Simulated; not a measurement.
# YPd3, r2SCAN: a self-consistent calculation at fixed positions

Program: an electronic-structure code (development build), plane waves with its own PAW datasets. The cell is a known structure type with other elements put in, at an estimated volume. It was generated, and needn't be a real material.

## Input

Lengths are in Å, energies in eV and positions fractional. Keys for the starting density, mixing and convergence are left out.

```yaml
crystal:
  lattice:
    - [4.05558015, 0.0, 0.0]
    - [0.0, 4.05558015, 0.0]
    - [0.0, 0.0, 4.05558015]
  atoms:
    - { symbol: "Y", position: [0.0, 0.0, 0.0] }
    - { symbol: Pd, position: [0.0, 0.5, 0.5] }
    - { symbol: Pd, position: [0.5, 0.0, 0.5] }
    - { symbol: Pd, position: [0.5, 0.5, 0.0] }
kpoints:
  mp_grid: { grid: [5, 5, 5], shift: [0.0, 0.0, 0.0] }
magnetization:
  spin_polarized: false
scf:
  occupations: { method: gaussian, width: 0.0358 }
  lower_state_search: "off"
hamiltonian:
  pseudopotentials: { kind: paw }
  xc: r2scan
basis:
  ecutwfc: 500
```

## Result

- Free energy: -24820.4935 eV per cell, -6205.1234 eV per atom (its zero depends on the PAW datasets)
- Energy extrapolated to zero smearing: -24820.4923 eV per cell
- Valence electrons: 65
- k-points at the start of the run: 10
- Spin: not polarised

Electrons near each atom are the smooth valence density's integral over a sphere (radii in Å: Y 1.40, Pd 1.40). The spheres may overlap, only waves up to 11 Å⁻¹ are summed, and the values aren't ionic charges.

| Atom | Electrons |
|---|---|
| Y 1 | 9.08 |
| Pd 2 | 17.45 |
| Pd 3 | 17.45 |
| Pd 4 | 17.45 |

Long-wave Fourier components of the smooth valence density, as its integral over the cell times exp(-iG·r), in electrons:

| h k l | d, Å | Re | Im |
|---|---|---|---|
| 0 0 1 | 4.056 | -7.12 | 0.00 |
| 0 1 0 | 4.056 | -7.12 | 0.00 |
| 1 0 0 | 4.056 | -7.12 | 0.00 |
| 0 1 1 | 2.868 | -6.28 | 0.00 |
| 0 1 -1 | 2.868 | -6.28 | 0.00 |
| 1 0 1 | 2.868 | -6.28 | 0.00 |
| 1 0 -1 | 2.868 | -6.28 | 0.00 |
| 1 1 0 | 2.868 | -6.28 | 0.00 |
| 1 -1 0 | 2.868 | -6.28 | 0.00 |
| 1 1 1 | 2.341 | 31.2 | 0.00 |
| 1 1 -1 | 2.341 | 31.2 | 0.00 |
| 1 -1 1 | 2.341 | 31.2 | 0.00 |
| 1 -1 -1 | 2.341 | 31.2 | 0.00 |
| 0 0 2 | 2.028 | 25.6 | 0.00 |

This state isn't known to be the ground state.
